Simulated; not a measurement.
# Ba2AgO3, a composed functional: a self-consistent calculation at fixed positions

Program: an electronic-structure code (development build), plane waves with its own PAW datasets. The cell is a known structure type with other elements put in, at an estimated volume. It was generated, and needn't be a real material.

## Input

Lengths are in Å, energies in eV and positions fractional. Keys for the starting density, mixing and convergence are left out.

```yaml
crystal:
  lattice:
    - [0.0, 0.0, 3.882792]
    - [0.0, -4.129553, 0.0]
    - [6.748479, 2.064777, -1.941396]
  atoms:
    - { symbol: Ba, position: [0.3539, 0.3539, 0.7078] }
    - { symbol: Ba, position: [0.6461, 0.6461, 0.2922] }
    - { symbol: Ag, position: [0.0, 0.0, 0.0] }
    - { symbol: O, position: [0.0, 0.5, 0.0] }
    - { symbol: O, position: [0.1519, 0.1519, 0.3038] }
    - { symbol: O, position: [0.8481, 0.8481, 0.6962] }
kpoints:
  mp_grid: { grid: [5, 5, 3], shift: [0.0, 0.0, 0.5] }
magnetization:
  spin_polarized: false
scf:
  occupations: { method: fermi_dirac }
  lower_state_search: "off"
hamiltonian:
  pseudopotentials: { kind: paw }
  xc: { exchange: r2scan, correlation: pbe }
basis:
  ecutwfc: 500
```

## Result

- Free energy: -21241.3997 eV per cell, -3540.2333 eV per atom (its zero depends on the PAW datasets)
- Energy extrapolated to zero smearing: -21241.3775 eV per cell
- Valence electrons: 57
- k-points at the start of the run: 38
- Spin: not polarised

Electrons near each atom are the smooth valence density's integral over a sphere (radii in Å: Ba 1.40, Ag 1.40, O 0.95). The spheres may overlap, only waves up to 11 Å⁻¹ are summed, and the values aren't ionic charges.

| Atom | Electrons |
|---|---|
| Ba 1 | 7.40 |
| Ba 2 | 7.40 |
| Ag 3 | 18.46 |
| O 4 | 5.70 |
| O 5 | 5.65 |
| O 6 | 5.65 |

Long-wave Fourier components of the smooth valence density, as its integral over the cell times exp(-iG·r), in electrons:

| h k l | d, Å | Re | Im |
|---|---|---|---|
| 0 0 1 | 6.748 | 15.1 | 0.00 |
| 0 1 0 | 3.949 | 9.27 | 0.00 |
| 0 1 -1 | 3.949 | 9.27 | 0.00 |
| 1 0 0 | 3.732 | 19.6 | 0.00 |
| 1 0 -1 | 3.732 | 19.6 | 0.00 |
| 0 0 2 | 3.374 | 3.43 | 0.00 |
| 0 1 1 | 3.042 | 5.68 | 0.00 |
| 0 1 -2 | 3.042 | 5.68 | 0.00 |
| 1 0 1 | 2.939 | 14.3 | 0.00 |
| 1 0 -2 | 2.939 | 14.3 | 0.00 |
| 1 1 -1 | 2.829 | 22.6 | 0.00 |
| 1 -1 0 | 2.829 | 22.6 | 0.00 |
| 1 1 0 | 2.609 | 3.01 | 0.00 |
| 1 1 -2 | 2.609 | 3.01 | 0.00 |

This state isn't known to be the ground state.
